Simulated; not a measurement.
# In2Tl2Se4, PBE: a self-consistent calculation at fixed positions

Program: an electronic-structure code (development build), plane waves with its own PAW datasets. The cell is strained, with displaced atoms. It was generated, and needn't be a real material.

## Input

Lengths are in Å, energies in eV and positions fractional. Keys for the starting density, mixing and convergence are left out.

```yaml
crystal:
  lattice:
    - [-4.107109, 4.156184, 3.43333]
    - [4.12629, -4.16986, 3.47208]
    - [4.173639, 4.23639, -3.449459]
  atoms:
    - { symbol: In, position: [0.734128, 0.274905, 0.498401] }
    - { symbol: In, position: [0.22942, 0.749576, 0.48241] }
    - { symbol: Tl, position: [0.237173, 0.250829, 0.004349] }
    - { symbol: Tl, position: [0.731913, 0.747283, 0.98582] }
    - { symbol: Se, position: [0.71136, 0.205142, 0.862732] }
    - { symbol: Se, position: [0.186803, 0.305582, 0.477152] }
    - { symbol: Se, position: [0.335987, 0.840524, 0.161977] }
    - { symbol: Se, position: [0.826032, 0.644794, 0.510036] }
kpoints:
  mp_grid: { grid: [4, 4, 3], shift: [0.0, 0.5, 0.5] }
magnetization:
  spin_polarized: false
scf:
  occupations: { method: fermi_dirac }
  lower_state_search: "off"
hamiltonian:
  pseudopotentials: { kind: paw }
  xc: pbe
basis:
  ecutwfc: 420
```

## Result

- Free energy: -55963.2603 eV per cell, -6995.4075 eV per atom (its zero depends on the PAW datasets)
- Energy extrapolated to zero smearing: -55963.2597 eV per cell
- Valence electrons: 116
- k-points at the start of the run: 24
- Spin: not polarised

Electrons near each atom are the smooth valence density's integral over a sphere (radii in Å: In 1.40, Tl 1.40, Se 1.40). The spheres may overlap, only waves up to 11 Å⁻¹ are summed, and the values aren't ionic charges.

| Atom | Electrons |
|---|---|
| In 1 | 11.59 |
| In 2 | 11.37 |
| Tl 3 | 11.15 |
| Tl 4 | 11.13 |
| Se 5 | 14.87 |
| Se 6 | 14.83 |
| Se 7 | 14.94 |
| Se 8 | 15.20 |

Long-wave Fourier components of the smooth valence density, as the integral over the cell of the density times exp(-iG·r), in electrons:

| h k l | d, Å | Re | Im |
|---|---|---|---|
| 0 0 1 | 5.949 | -12.0 | -3.09 |
| 1 -1 0 | 5.854 | -12.1 | -5.24 |
| 0 1 -1 | 5.343 | 3.71 | 2.68 |
| 0 1 0 | 5.323 | -3.85 | -3.72 |
| 1 0 0 | 5.322 | 1.24 | 1.10 |
| 1 0 -1 | 5.294 | 7.01 | -0.15 |
| 1 -1 1 | 4.196 | 7.61 | 10.1 |
| 1 -1 -1 | 4.149 | 5.32 | 6.45 |
| 1 1 -1 | 3.453 | 14.0 | -4.00 |
| 0 1 -2 | 3.310 | -36.2 | -1.54 |
| 1 0 1 | 3.307 | -36.0 | 4.69 |
| 0 1 1 | 3.295 | 32.0 | -3.33 |
| 1 0 -2 | 3.287 | 28.4 | -0.37 |
| 1 -2 1 | 3.284 | 31.9 | -6.86 |

This state isn't known to be the ground state.
